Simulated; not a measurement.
# BaAu2, r2SCAN: a self-consistent calculation at fixed positions

Program: an electronic-structure code (development build), plane waves with its own PAW datasets. The cell matches entry 1510358 of the Crystallography Open Database, at 1.035 times its volume per atom.

## Input

Lengths are in Å, energies in eV and positions fractional. Keys for the starting density, mixing and convergence are left out.

```yaml
crystal:
  lattice:
    - [4.858777, 0.0, 0.0]
    - [-2.429388, 4.207828, 0.0]
    - [0.0, 0.0, 4.165966]
  atoms:
    - { symbol: Ba, position: [0.0, 0.0, 0.0] }
    - { symbol: Au, position: [0.3333, 0.6667, 0.5] }
    - { symbol: Au, position: [0.6666, 0.3333, 0.5] }
kpoints:
  mp_grid: { grid: [4, 4, 4], shift: [0.0, 0.0, 0.5] }
magnetization:
  spin_polarized: false
scf:
  occupations: { method: gaussian, width: 0.0692 }
  lower_state_search: "off"
hamiltonian:
  pseudopotentials: { kind: paw }
  xc: r2scan
basis:
  ecutwfc: 500
```

## Result

- Free energy: -32293.8737 eV per cell, -10764.6246 eV per atom (its zero depends on the PAW datasets)
- Energy extrapolated to zero smearing: -32293.8715 eV per cell
- Valence electrons: 48
- k-points at the start of the run: 14
- Spin: not polarised

Electrons near each atom are the smooth valence density's integral over a sphere (radii in Å: Ba 1.40, Au 1.40). The spheres may overlap, only waves up to 11 Å⁻¹ are summed, and the values aren't ionic charges.

| Atom | Electrons |
|---|---|
| Ba 1 | 7.34 |
| Au 2 | 17.87 |
| Au 3 | 17.87 |

Long-wave Fourier components of the smooth valence density, as its integral over the cell times exp(-iG·r), in electrons:

| h k l | d, Å | Re | Im |
|---|---|---|---|
| 0 1 0 | 4.208 | -9.32 | 0.00 |
| 1 0 0 | 4.208 | -9.33 | 0.00 |
| 1 -1 0 | 4.208 | -9.33 | 0.00 |
| 0 0 1 | 4.166 | -24.0 | 0.00 |
| 0 1 1 | 2.961 | 14.9 | 0.00 |
| 0 1 -1 | 2.961 | 14.9 | 0.00 |
| 1 0 1 | 2.961 | 14.9 | 0.00 |
| 1 0 -1 | 2.961 | 14.9 | 0.00 |
| 1 -1 1 | 2.961 | 14.9 | 0.00 |
| 1 -1 -1 | 2.961 | 14.9 | 0.00 |
| 1 1 0 | 2.429 | 20.8 | 0.01 |
| 1 -2 0 | 2.429 | 20.8 | 0.01 |
| 2 -1 0 | 2.429 | 20.8 | 0.01 |
| 0 2 0 | 2.104 | -6.49 | 0.00 |

This state isn't known to be the ground state.
